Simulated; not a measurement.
# NiCr2O4, r2SCAN: a self-consistent calculation at fixed positions

Program: an electronic-structure code (development build), plane waves with its own PAW datasets. The cell is a known structure type with other elements put in, then strained and with its atoms displaced. It was generated, and needn't be a real material.

## Input

Lengths are in Å, energies in eV and positions fractional. Keys for the starting density, mixing and convergence are left out.

```yaml
crystal:
  lattice:
    - [0.035175, 2.77959, 0.010742]
    - [4.997518, 0.061094, -0.101002]
    - [-2.300602, 1.342806, -4.581053]
  atoms:
    - { symbol: Ni, position: [0.641755, 0.472371, 0.989529] }
    - { symbol: Cr, position: [0.189814, 0.742598, 0.510384] }
    - { symbol: Cr, position: [0.666506, 0.250068, 0.496857] }
    - { symbol: O, position: [0.868276, 0.489932, 0.304225] }
    - { symbol: O, position: [0.185399, 0.528264, 0.778973] }
    - { symbol: O, position: [0.302772, 0.951132, 0.215031] }
    - { symbol: O, position: [0.706183, 0.007628, 0.724786] }
kpoints:
  mp_grid: { grid: [7, 4, 4], shift: [0.5, 0.0, 0.5] }
magnetization:
  spin_polarized: false
scf:
  occupations: { method: fermi_dirac }
  lower_state_search: "off"
hamiltonian:
  pseudopotentials: { kind: paw }
  xc: r2scan
basis:
  ecutwfc: 500
```

## Result

- Free energy: -14881.5489 eV per cell, -2125.9356 eV per atom (its zero depends on the PAW datasets)
- Energy extrapolated to zero smearing: -14881.4432 eV per cell
- Valence electrons: 70
- k-points at the start of the run: 56
- Spin: not polarised

Electrons near each atom are the smooth valence density's integral over a sphere (radii in Å: Ni 1.38, Cr 1.40, O 0.95). The spheres may overlap, only waves up to 11 Å⁻¹ are summed, and the values aren't ionic charges.

| Atom | Electrons |
|---|---|
| Ni 1 | 18.55 |
| Cr 2 | 15.21 |
| Cr 3 | 14.46 |
| O 4 | 5.92 |
| O 5 | 5.87 |
| O 6 | 5.59 |
| O 7 | 5.82 |

Long-wave Fourier components of the smooth valence density, as the integral over the cell of the density times exp(-iG·r), in electrons:

| h k l | d, Å | Re | Im |
|---|---|---|---|
| 0 0 1 | 4.632 | -7.64 | 1.78 |
| 0 1 0 | 4.505 | -15.9 | -0.75 |
| 0 1 -1 | 4.288 | -13.3 | -0.98 |
| 0 1 1 | 2.698 | -11.4 | -2.41 |
| 1 0 0 | 2.668 | -7.23 | 8.75 |
| 1 0 1 | 2.656 | -8.78 | 6.27 |
| 0 1 -2 | 2.559 | -15.1 | 4.70 |
| 0 2 -1 | 2.494 | 23.2 | 3.99 |
| 1 1 0 | 2.454 | 19.3 | 0.00 |
| 1 -1 1 | 2.402 | 9.17 | -2.18 |
| 0 0 2 | 2.316 | 14.1 | 1.80 |
| 0 2 0 | 2.253 | 8.99 | 4.16 |
| 1 1 1 | 2.188 | -15.6 | -12.4 |
| 1 -1 0 | 2.164 | -14.8 | -14.8 |

This state isn't known to be the ground state. Spin polarisation was switched off, and a magnetic state may lie much lower.
